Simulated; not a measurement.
# Nd2, a composed functional: a self-consistent calculation at fixed positions

Program: an electronic-structure code (development build), plane waves with its own PAW datasets. The cell is a known structure type with other elements put in, at an estimated volume. It was generated, and needn't be a real material.

## Input

Lengths are in Å, energies in eV and positions fractional. Keys for the starting density, mixing and convergence are left out.

```yaml
crystal:
  lattice:
    - [3.705168, 0.0, 0.0]
    - [-1.852584, 3.208773, 0.0]
    - [0.0, 0.0, 5.974635]
  atoms:
    - { symbol: Nd, position: [0.3333, 0.6667, 0.25] }
    - { symbol: Nd, position: [0.6666, 0.3333, 0.75] }
kpoints:
  mp_grid: { grid: [6, 6, 3], shift: [0.0, 0.0, 0.0] }
magnetization:
  spin_polarized: false
scf:
  occupations: { method: fermi_dirac }
  lower_state_search: "off"
hamiltonian:
  pseudopotentials: { kind: paw }
  xc:
    exchange: { pbe: { weight: 1.0, kappa: 0.902, mu: 0.2111 } }
    correlation: lyp
basis:
  ecutwfc: 420
```

## Result

- Free energy: -14631.5084 eV per cell, -7315.7542 eV per atom (its zero depends on the PAW datasets)
- Energy extrapolated to zero smearing: -14630.9908 eV per cell
- Valence electrons: 28
- k-points at the start of the run: 26
- Spin: not polarised

Electrons near each atom are the smooth valence density's integral over a sphere (radii in Å: Nd 1.40). The spheres may overlap, only waves up to 11 Å⁻¹ are summed, and the values aren't ionic charges.

| Atom | Electrons |
|---|---|
| Nd 1 | 11.56 |
| Nd 2 | 11.56 |

Long-wave Fourier components of the smooth valence density, as its integral over the cell times exp(-iG·r), in electrons:

| h k l | d, Å | Re | Im |
|---|---|---|---|
| 0 1 0 | 3.209 | -7.06 | 0.00 |
| 1 0 0 | 3.209 | -7.06 | 0.00 |
| 1 -1 0 | 3.209 | -7.06 | 0.00 |
| 0 0 2 | 2.987 | -12.9 | 0.00 |
| 0 1 1 | 2.827 | 10.4 | 0.00 |
| 0 1 -1 | 2.827 | -10.4 | 0.00 |
| 1 0 1 | 2.827 | -10.4 | 0.00 |
| 1 0 -1 | 2.827 | 10.4 | 0.00 |
| 1 -1 1 | 2.827 | 10.4 | 0.00 |
| 1 -1 -1 | 2.827 | -10.4 | 0.00 |
| 0 1 2 | 2.187 | 4.00 | 0.00 |
| 0 1 -2 | 2.187 | 4.00 | 0.00 |
| 1 0 2 | 2.187 | 4.00 | 0.00 |
| 1 0 -2 | 2.187 | 4.00 | 0.00 |

This state isn't known to be the ground state.
